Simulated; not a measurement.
# Cr4As4, PBE: a self-consistent calculation at fixed positions

Program: an electronic-structure code (development build), plane waves with its own PAW datasets. The cell is strained, with displaced atoms. It was generated, and needn't be a real material.

## Input

Lengths are in Å, energies in eV and positions fractional. Keys for the starting density, mixing and convergence are left out.

```yaml
crystal:
  lattice:
    - [6.219053, -0.017232, -0.083104]
    - [-0.0159, 5.776469, -0.040995]
    - [-0.04656, -0.024893, 3.39965]
  atoms:
    - { symbol: Cr, position: [0.169559, 0.000396, 0.253781] }
    - { symbol: Cr, position: [0.831558, 0.978206, 0.836155] }
    - { symbol: Cr, position: [0.700496, 0.471657, 0.813414] }
    - { symbol: Cr, position: [0.312433, 0.512971, 0.257043] }
    - { symbol: As, position: [0.568674, 0.184126, 0.234366] }
    - { symbol: As, position: [0.430723, 0.814471, 0.704096] }
    - { symbol: As, position: [0.071171, 0.30204, 0.679839] }
    - { symbol: As, position: [0.910413, 0.726422, 0.217011] }
kpoints:
  mp_grid: { grid: [3, 3, 5], shift: [0.0, 0.5, 0.0] }
magnetization:
  spin_polarized: false
scf:
  occupations: { method: fermi_dirac }
  lower_state_search: "off"
hamiltonian:
  pseudopotentials: { kind: paw }
  xc: pbe
basis:
  ecutwfc: 420
```

## Result

- Free energy: -32934.1003 eV per cell, -4116.7625 eV per atom (its zero depends on the PAW datasets)
- Energy extrapolated to zero smearing: -32933.9294 eV per cell
- Valence electrons: 116
- k-points at the start of the run: 23
- Spin: not polarised

Electrons near each atom are the smooth valence density's integral over a sphere (radii in Å: Cr 1.40, As 1.40). The spheres may overlap, only waves up to 11 Å⁻¹ are summed, and the values aren't ionic charges.

| Atom | Electrons |
|---|---|
| Cr 1 | 13.75 |
| Cr 2 | 14.04 |
| Cr 3 | 13.50 |
| Cr 4 | 13.44 |
| As 5 | 14.30 |
| As 6 | 14.26 |
| As 7 | 14.35 |
| As 8 | 14.83 |

Long-wave Fourier components of the smooth valence density, as the integral over the cell of the density times exp(-iG·r), in electrons:

| h k l | d, Å | Re | Im |
|---|---|---|---|
| 1 0 0 | 6.217 | 2.73 | 1.63 |
| 0 1 0 | 5.776 | 4.46 | 1.08 |
| 1 -1 0 | 4.244 | 5.65 | -0.34 |
| 1 1 0 | 4.219 | 4.39 | 1.23 |
| 0 0 1 | 3.398 | 4.14 | -3.45 |
| 2 0 0 | 3.109 | -0.49 | 2.61 |
| 1 0 -1 | 3.017 | 15.7 | 12.5 |
| 1 0 1 | 2.949 | -13.6 | 13.4 |
| 0 1 -1 | 2.948 | 0.26 | 4.84 |
| 0 1 1 | 2.911 | 3.26 | 0.28 |
| 0 2 0 | 2.888 | 4.91 | 7.20 |
| 2 -1 0 | 2.744 | 37.5 | 1.38 |
| 2 1 0 | 2.731 | -24.5 | -1.53 |
| 1 1 -1 | 2.685 | -26.8 | 10.5 |

This state isn't known to be the ground state. Spin polarisation was switched off, and a magnetic state may lie much lower.
